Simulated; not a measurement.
# Sr2SbTlO6, RPBE: a self-consistent calculation at fixed positions

Program: an electronic-structure code (development build), plane waves with its own PAW datasets. The cell is a known structure type with other elements put in, at an estimated volume. It was generated, and needn't be a real material.

## Input

Lengths are in Å, energies in eV and positions fractional. Keys for the starting density, mixing and convergence are left out.

```yaml
crystal:
  lattice:
    - [0.0, 5.745887, 0.0]
    - [5.745887, 0.0, 0.0]
    - [2.872944, 2.872944, -4.179442]
  atoms:
    - { symbol: Sr, position: [0.258, 0.758, 0.484] }
    - { symbol: Sr, position: [0.758, 0.258, 0.484] }
    - { symbol: Sb, position: [0.001, 0.001, 0.998] }
    - { symbol: Tl, position: [0.496, 0.496, 0.008] }
    - { symbol: O, position: [0.767, 0.767, 0.466] }
    - { symbol: O, position: [0.232, 0.232, 0.536] }
    - { symbol: O, position: [0.263, 0.263, 0.956] }
    - { symbol: O, position: [0.263, 0.781, 0.956] }
    - { symbol: O, position: [0.781, 0.781, 0.956] }
    - { symbol: O, position: [0.781, 0.263, 0.956] }
kpoints:
  mp_grid: { grid: [4, 4, 4], shift: [0.0, 0.0, 0.5] }
magnetization:
  spin_polarized: false
scf:
  occupations: { method: fermi_dirac }
  lower_state_search: "off"
hamiltonian:
  pseudopotentials: { kind: paw }
  xc: rpbe
basis:
  ecutwfc: 420
```

## Result

- Free energy: -28471.3707 eV per cell, -2847.1371 eV per atom (its zero depends on the PAW datasets)
- Energy extrapolated to zero smearing: -28471.3704 eV per cell
- Valence electrons: 84
- k-points at the start of the run: 11
- Spin: not polarised

Electrons near each atom are the smooth valence density's integral over a sphere (radii in Å: Sr 1.40, Sb 1.40, Tl 1.40, O 0.95). The spheres may overlap, only waves up to 11 Å⁻¹ are summed, and the values aren't ionic charges.

| Atom | Electrons |
|---|---|
| Sr 1 | 7.98 |
| Sr 2 | 7.98 |
| Sb 3 | 14.20 |
| Tl 4 | 11.59 |
| O 5 | 5.73 |
| O 6 | 5.76 |
| O 7 | 5.76 |
| O 8 | 5.76 |
| O 9 | 5.76 |
| O 10 | 5.76 |

Long-wave Fourier components of the smooth valence density, as its integral over the cell times exp(-iG·r), in electrons:

| h k l | d, Å | Re | Im |
|---|---|---|---|
| 0 1 0 | 4.735 | 4.25 | -0.50 |
| 0 1 1 | 4.735 | 4.25 | 0.50 |
| 1 0 0 | 4.735 | 4.25 | -0.50 |
| 1 0 1 | 4.735 | 4.25 | 0.50 |
| 0 0 1 | 4.179 | 17.2 | 4.29 |
| 1 -1 0 | 4.063 | 17.6 | 0.00 |
| 1 1 1 | 4.063 | 17.6 | 0.00 |
| 1 1 2 | 2.913 | 15.4 | 0.68 |
| 1 -1 1 | 2.913 | 15.4 | 0.68 |
| 1 -1 -1 | 2.913 | 15.4 | -0.68 |
| 1 1 0 | 2.913 | 15.4 | -0.68 |
| 0 2 1 | 2.873 | 15.0 | 0.00 |
| 2 0 1 | 2.873 | 15.0 | 0.00 |
| 0 1 2 | 2.507 | 0.14 | 0.95 |

This state isn't known to be the ground state.
